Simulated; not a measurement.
# Rb8O5Tb3, a composed functional: a self-consistent calculation at fixed positions

Program: an electronic-structure code (development build), plane waves with its own PAW datasets. The system is an isolated atom, molecule or cluster in a periodic box.

## Input

Lengths are in Å, energies in eV and positions fractional. Keys for the starting density, mixing and convergence are left out.

```yaml
crystal:
  lattice:
    - [15.755767, 0.0, 0.0]
    - [0.0, 16.565975, 0.0]
    - [0.0, 0.0, 16.509131]
  atoms:
    - { symbol: Rb, position: [0.546593964, 0.277448075, 0.452241379] }
    - { symbol: O, position: [0.512167726, 0.427854328, 0.370711123] }
    - { symbol: O, position: [0.434964024, 0.390178049, 0.531420431] }
    - { symbol: Rb, position: [0.553332822, 0.357755395, 0.677990058] }
    - { symbol: Rb, position: [0.528136559, 0.569099788, 0.721596611] }
    - { symbol: Rb, position: [0.708284713, 0.4331165, 0.344441578] }
    - { symbol: Rb, position: [0.681812255, 0.650192586, 0.390347878] }
    - { symbol: O, position: [0.634404366, 0.512650872, 0.501615799] }
    - { symbol: Tb, position: [0.501798676, 0.495542985, 0.486072842] }
    - { symbol: Tb, position: [0.340816872, 0.455030016, 0.619904171] }
    - { symbol: Rb, position: [0.291715287, 0.604185753, 0.418780457] }
    - { symbol: Rb, position: [0.321190691, 0.383603183, 0.380620064] }
    - { symbol: Tb, position: [0.494219941, 0.537553697, 0.278403389] }
    - { symbol: Rb, position: [0.489203666, 0.722551925, 0.534576069] }
    - { symbol: O, position: [0.413856559, 0.565079885, 0.567418175] }
    - { symbol: O, position: [0.490219768, 0.603166303, 0.396683675] }
kpoints:
  mp_grid: { grid: [1, 1, 1], shift: [0.0, 0.0, 0.0] }
magnetization:
  spin_polarized: false
scf:
  occupations: { method: fermi_dirac }
  lower_state_search: "off"
hamiltonian:
  pseudopotentials: { kind: paw }
  xc:
    exchange: { pbe: { weight: 1.0, kappa: 0.923, mu: 0.2465 } }
    correlation: lyp
total_charge: 1
basis:
  ecutwfc: 420
```

## Result

- Free energy: -59031.9158 eV per cell, -3689.4947 eV per atom (its zero depends on the PAW datasets)
- Energy extrapolated to zero smearing: -59031.3518 eV per cell
- Valence electrons: 158
- k-points at the start of the run: 1
- Spin: not polarised

Electrons near each atom are the smooth valence density's integral over a sphere (radii in Å: Rb 1.40, O 0.95, Tb 1.40). The spheres may overlap, only waves up to 11 Å⁻¹ are summed, and the values aren't ionic charges.

| Atom | Electrons |
|---|---|
| Rb 1 | 7.43 |
| O 2 | 5.57 |
| O 3 | 5.60 |
| Rb 4 | 7.43 |
| Rb 5 | 7.42 |
| Rb 6 | 7.42 |
| Rb 7 | 7.42 |
| O 8 | 5.51 |
| Tb 9 | 17.13 |
| Tb 10 | 16.86 |
| Rb 11 | 7.42 |
| Rb 12 | 7.43 |
| Tb 13 | 16.87 |
| Rb 14 | 7.42 |
| O 15 | 5.58 |
| O 16 | 5.57 |

Long-wave Fourier components of the smooth valence density, as its integral over the cell times exp(-iG·r), in electrons:

| h k l | d, Å | Re | Im |
|---|---|---|---|
| 0 1 0 | 16.566 | -123 | -1.45 |
| 0 0 1 | 16.509 | -109 | -18.6 |
| 1 0 0 | 15.756 | -119 | -10.7 |
| 0 1 1 | 11.694 | 88.2 | 17.3 |
| 0 1 -1 | 11.694 | 76.0 | -13.6 |
| 1 1 0 | 11.417 | 89.1 | 12.6 |
| 1 -1 0 | 11.417 | 95.0 | 11.3 |
| 1 0 1 | 11.398 | 91.5 | 21.2 |
| 1 0 -1 | 11.398 | 69.5 | -0.06 |
| 1 1 1 | 9.390 | -71.7 | -24.0 |
| 1 1 -1 | 9.390 | -43.1 | -2.51 |
| 1 -1 1 | 9.390 | -67.6 | -18.8 |
| 1 -1 -1 | 9.390 | -55.8 | 1.63 |
| 0 2 0 | 8.283 | 59.0 | 2.15 |

This state isn't known to be the ground state.
